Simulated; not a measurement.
# GaO8S2Pd, r2SCAN: a self-consistent calculation at fixed positions

Program: an electronic-structure code (development build), plane waves with its own PAW datasets. The cell is a known structure type with other elements put in, then strained and with its atoms displaced. It was generated, and needn't be a real material.

## Input

Lengths are in Å, energies in eV and positions fractional. Keys for the starting density, mixing and convergence are left out.

```yaml
crystal:
  lattice:
    - [4.053684, 0.011792, 0.002344]
    - [1.36308, 4.690071, -0.070645]
    - [0.242261, 1.94841, 8.195145]
  atoms:
    - { symbol: Ga, position: [0.997114, 0.495155, 0.000159] }
    - { symbol: O, position: [0.326763, 0.967618, 0.857249] }
    - { symbol: O, position: [0.694284, 0.034588, 0.142368] }
    - { symbol: O, position: [0.22139, 0.194389, 0.595919] }
    - { symbol: O, position: [0.77007, 0.752504, 0.410713] }
    - { symbol: O, position: [0.576954, 0.361883, 0.750495] }
    - { symbol: O, position: [0.505679, 0.597258, 0.266524] }
    - { symbol: S, position: [0.498925, 0.120756, 0.730362] }
    - { symbol: S, position: [0.543344, 0.877542, 0.282088] }
    - { symbol: O, position: [0.215735, 0.103699, 0.308021] }
    - { symbol: O, position: [0.764862, 0.916733, 0.688484] }
    - { symbol: Pd, position: [0.019434, 0.966239, 0.500111] }
kpoints:
  mp_grid: { grid: [5, 4, 3], shift: [0.0, 0.5, 0.5] }
magnetization:
  spin_polarized: false
scf:
  occupations: { method: cold, width: 0.0144 }
  lower_state_search: "off"
hamiltonian:
  pseudopotentials: { kind: paw }
  xc: r2scan
basis:
  ecutwfc: 500
```

## Result

- Free energy: -17124.1255 eV per cell, -1427.0105 eV per atom (its zero depends on the PAW datasets)
- Energy extrapolated to zero smearing: -17124.1257 eV per cell
- Valence electrons: 91
- k-points at the start of the run: 30
- Spin: not polarised

Electrons near each atom are the smooth valence density's integral over a sphere (radii in Å: Ga 1.40, O 0.95, S 1.32, Pd 1.40). The spheres may overlap, only waves up to 11 Å⁻¹ are summed, and the values aren't ionic charges.

| Atom | Electrons |
|---|---|
| Ga 1 | 11.36 |
| O 2 | 5.96 |
| O 3 | 5.92 |
| O 4 | 5.97 |
| O 5 | 6.20 |
| O 6 | 6.12 |
| O 7 | 5.95 |
| S 8 | 11.59 |
| S 9 | 10.83 |
| O 10 | 5.98 |
| O 11 | 6.27 |
| Pd 12 | 18.21 |

Long-wave Fourier components of the smooth valence density, as its integral over the cell times exp(-iG·r), in electrons:

| h k l | d, Å | Re | Im |
|---|---|---|---|
| 0 0 1 | 8.224 | -13.5 | 0.24 |
| 0 1 0 | 4.576 | 22.2 | 1.43 |
| 0 1 1 | 4.426 | -12.6 | -1.79 |
| 0 0 2 | 4.112 | 1.72 | 1.19 |
| 1 0 0 | 3.887 | 6.48 | 2.32 |
| 0 1 -1 | 3.675 | -30.5 | -5.94 |
| 1 0 -1 | 3.560 | -7.96 | 1.93 |
| 1 1 0 | 3.488 | -8.03 | -1.42 |
| 1 0 1 | 3.470 | -3.80 | 0.99 |
| 0 1 2 | 3.452 | -9.92 | 1.93 |
| 1 1 1 | 3.379 | -20.7 | 0.83 |
| 1 1 -1 | 3.065 | -7.23 | -0.44 |
| 1 0 -2 | 2.872 | 26.6 | -1.95 |
| 1 1 2 | 2.857 | 10.0 | 0.05 |

This state isn't known to be the ground state.
